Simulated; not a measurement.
# Tb2Cr2N8, r2SCAN: a self-consistent calculation at fixed positions

Program: an electronic-structure code (development build), plane waves with its own PAW datasets. The cell is a known structure type with other elements put in, at an estimated volume. It was generated, and needn't be a real material.

## Input

Lengths are in Å, energies in eV and positions fractional. Keys for the starting density, mixing and convergence are left out.

```yaml
crystal:
  lattice:
    - [-3.678893, 3.678893, 3.22455]
    - [3.678893, -3.678893, 3.22455]
    - [3.678893, 3.678893, -3.22455]
  atoms:
    - { symbol: Tb, position: [0.0, 0.0, 0.0] }
    - { symbol: Tb, position: [0.75, 0.25, 0.5] }
    - { symbol: Cr, position: [0.5, 0.5, 0.0] }
    - { symbol: Cr, position: [0.25, 0.75, 0.5] }
    - { symbol: "N", position: [0.508, 0.327, 0.181] }
    - { symbol: "N", position: [0.077, 0.396, 0.319] }
    - { symbol: "N", position: [0.146, 0.327, 0.819] }
    - { symbol: "N", position: [0.077, 0.758, 0.681] }
    - { symbol: "N", position: [0.242, 0.923, 0.319] }
    - { symbol: "N", position: [0.673, 0.492, 0.819] }
    - { symbol: "N", position: [0.604, 0.923, 0.681] }
    - { symbol: "N", position: [0.673, 0.854, 0.181] }
kpoints:
  mp_grid: { grid: [4, 4, 4], shift: [0.0, 0.0, 0.0] }
magnetization:
  spin_polarized: false
scf:
  occupations: { method: fermi_dirac }
  lower_state_search: standard
hamiltonian:
  pseudopotentials: { kind: paw }
  xc: r2scan
basis:
  ecutwfc: 500
```

## Result

- Free energy: -29745.4644 eV per cell, -2478.7887 eV per atom (its zero depends on the PAW datasets)
- Energy extrapolated to zero smearing: -29745.3241 eV per cell
- Valence electrons: 106
- k-points at the start of the run: 36 (the crystal's symmetry wasn't imposed)
- Spin: not polarised

Electrons near each atom are the smooth valence density's integral over a sphere (radii in Å: Tb 1.40, Cr 1.40, N 1.02). The spheres may overlap, only waves up to 11 Å⁻¹ are summed, and the values aren't ionic charges.

| Atom | Electrons |
|---|---|
| Tb 1 | 16.79 |
| Tb 2 | 16.79 |
| Cr 3 | 15.64 |
| Cr 4 | 15.64 |
| N 5 | 4.74 |
| N 6 | 4.74 |
| N 7 | 4.74 |
| N 8 | 4.74 |
| N 9 | 4.74 |
| N 10 | 4.74 |
| N 11 | 4.74 |
| N 12 | 4.74 |

Long-wave Fourier components of the smooth valence density, as its integral over the cell times exp(-iG·r), in electrons:

| h k l | d, Å | Re | Im |
|---|---|---|---|
| 0 1 0 | 4.850 | 2.19 | -2.19 |
| 0 1 -1 | 4.850 | 2.19 | 2.19 |
| 1 0 0 | 4.850 | 2.19 | 2.19 |
| 1 0 -1 | 4.850 | 2.19 | -2.19 |
| 1 -1 1 | 3.679 | 52.5 | 0.00 |
| 1 -1 -1 | 3.679 | 52.5 | 0.00 |
| 0 1 1 | 2.931 | -3.33 | -3.33 |
| 0 1 -2 | 2.931 | -3.33 | 3.33 |
| 1 0 1 | 2.931 | -3.33 | 3.33 |
| 1 0 -2 | 2.931 | -3.33 | -3.33 |
| 1 -2 1 | 2.931 | -3.37 | -3.37 |
| 2 -1 0 | 2.931 | -3.37 | 3.37 |
| 1 -2 0 | 2.931 | -3.37 | 3.37 |
| 2 -1 -1 | 2.931 | -3.37 | -3.37 |

This state isn't known to be the ground state.
